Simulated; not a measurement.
# LuO3Rb, r2SCAN: a self-consistent calculation at fixed positions

Program: an electronic-structure code (development build), plane waves with its own PAW datasets. The cell is a known structure type with other elements put in, at an estimated volume. It was generated, and needn't be a real material.

## Input

Lengths are in Å, energies in eV and positions fractional. Keys for the starting density, mixing and convergence are left out.

```yaml
crystal:
  lattice:
    - [4.277343, 0.0, 0.0]
    - [0.0, 4.277343, 0.0]
    - [0.0, 0.0, 4.34906]
  atoms:
    - { symbol: Lu, position: [0.5, 0.5, 0.5] }
    - { symbol: O, position: [0.5, 0.5, 0.044] }
    - { symbol: Rb, position: [0.0, 0.0, 0.018] }
    - { symbol: O, position: [0.5, 0.0, 0.54] }
    - { symbol: O, position: [0.0, 0.5, 0.54] }
kpoints:
  mp_grid: { grid: [4, 4, 4], shift: [0.5, 0.5, 0.5] }
magnetization:
  spin_polarized: false
scf:
  occupations: { method: cold, width: 0.2564 }
  lower_state_search: "off"
hamiltonian:
  pseudopotentials: { kind: paw }
  xc: r2scan
basis:
  ecutwfc: 500
```

## Result

- Free energy: -19729.3166 eV per cell, -3945.8633 eV per atom (its zero depends on the PAW datasets)
- Energy extrapolated to zero smearing: -19729.3255 eV per cell
- Valence electrons: 52
- k-points at the start of the run: 6
- Spin: not polarised

Electrons near each atom are the smooth valence density's integral over a sphere (radii in Å: Lu 1.40, O 0.95, Rb 1.40). The spheres may overlap, only waves up to 11 Å⁻¹ are summed, and the values aren't ionic charges.

| Atom | Electrons |
|---|---|
| Lu 1 | 23.37 |
| O 2 | 5.59 |
| Rb 3 | 7.52 |
| O 4 | 5.57 |
| O 5 | 5.57 |

Long-wave Fourier components of the smooth valence density, as its integral over the cell times exp(-iG·r), in electrons:

| h k l | d, Å | Re | Im |
|---|---|---|---|
| 0 0 1 | 4.349 | -19.5 | 0.52 |
| 0 1 0 | 4.277 | -19.5 | 0.00 |
| 1 0 0 | 4.277 | -19.5 | 0.00 |
| 0 1 1 | 3.050 | 17.2 | 0.77 |
| 0 1 -1 | 3.050 | 17.2 | -0.77 |
| 1 0 1 | 3.050 | 17.2 | 0.77 |
| 1 0 -1 | 3.050 | 17.2 | -0.77 |
| 1 1 0 | 3.025 | 17.0 | 0.00 |
| 1 -1 0 | 3.025 | 17.0 | 0.00 |
| 1 1 1 | 2.483 | -0.94 | -3.34 |
| 1 1 -1 | 2.483 | -0.94 | 3.34 |
| 1 -1 1 | 2.483 | -0.94 | -3.34 |
| 1 -1 -1 | 2.483 | -0.94 | 3.34 |
| 0 0 2 | 2.175 | 24.6 | -5.56 |

This state isn't known to be the ground state.
